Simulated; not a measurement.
# Pt3S4Cs2, r2SCAN: a self-consistent calculation at fixed positions

Program: an electronic-structure code (development build), plane waves with its own PAW datasets. The cell is strained, with displaced atoms. It was generated, and needn't be a real material.

## Input

Lengths are in Å, energies in eV and positions fractional. Keys for the starting density, mixing and convergence are left out.

```yaml
crystal:
  lattice:
    - [-5.527671, -0.018302, 3.278934]
    - [5.523844, 0.002652, 3.272428]
    - [0.011207, 6.956235, 3.259027]
  atoms:
    - { symbol: Pt, position: [0.981843, 0.009831, 0.013614] }
    - { symbol: S, position: [0.71908, 0.04132, 0.242704] }
    - { symbol: S, position: [0.303287, 0.983782, 0.754104] }
    - { symbol: S, position: [0.954627, 0.282662, 0.755034] }
    - { symbol: S, position: [0.049466, 0.727321, 0.220108] }
    - { symbol: Pt, position: [0.008253, 0.528847, 0.967591] }
    - { symbol: Pt, position: [0.471843, 0.022484, 0.019463] }
    - { symbol: Cs, position: [0.646835, 0.662152, 0.690653] }
    - { symbol: Cs, position: [0.361852, 0.381338, 0.320989] }
kpoints:
  mp_grid: { grid: [4, 4, 3], shift: [0.0, 0.0, 0.5] }
magnetization:
  spin_polarized: false
scf:
  occupations: { method: fermi_dirac, width: 0.0179 }
  lower_state_search: "off"
hamiltonian:
  pseudopotentials: { kind: paw }
  xc: r2scan
basis:
  ecutwfc: 500
```

## Result

- Free energy: -52611.6411 eV per cell, -5845.7379 eV per atom (its zero depends on the PAW datasets)
- Energy extrapolated to zero smearing: -52611.6411 eV per cell
- Valence electrons: 96
- k-points at the start of the run: 26
- Spin: not polarised

Electrons near each atom are the smooth valence density's integral over a sphere (radii in Å: Pt 1.40, S 1.32, Cs 1.40). The spheres may overlap, only waves up to 11 Å⁻¹ are summed, and the values aren't ionic charges.

| Atom | Electrons |
|---|---|
| Pt 1 | 17.04 |
| S 2 | 5.33 |
| S 3 | 5.25 |
| S 4 | 5.28 |
| S 5 | 5.40 |
| Pt 6 | 16.83 |
| Pt 7 | 16.90 |
| Cs 8 | 6.69 |
| Cs 9 | 6.69 |

Long-wave Fourier components of the smooth valence density, as the integral over the cell of the density times exp(-iG·r), in electrons:

| h k l | d, Å | Re | Im |
|---|---|---|---|
| 0 0 1 | 6.964 | 44.2 | 0.25 |
| 1 -1 0 | 5.526 | -10.8 | -2.81 |
| 1 0 0 | 5.237 | 14.1 | -1.45 |
| 0 1 0 | 5.226 | 15.0 | 0.02 |
| 0 1 1 | 5.218 | 16.4 | -5.05 |
| 1 0 1 | 5.215 | 16.3 | 1.64 |
| 1 -1 -1 | 4.337 | -17.7 | -2.31 |
| 1 -1 1 | 4.321 | -17.0 | -6.94 |
| 1 0 -1 | 3.595 | 16.3 | -4.08 |
| 0 1 -1 | 3.586 | 15.8 | 4.66 |
| 0 1 2 | 3.579 | 15.2 | -11.4 |
| 1 0 2 | 3.574 | 15.2 | 2.62 |
| 0 0 2 | 3.482 | 17.2 | -0.98 |
| 1 1 1 | 3.276 | 6.64 | -1.00 |

This state isn't known to be the ground state.
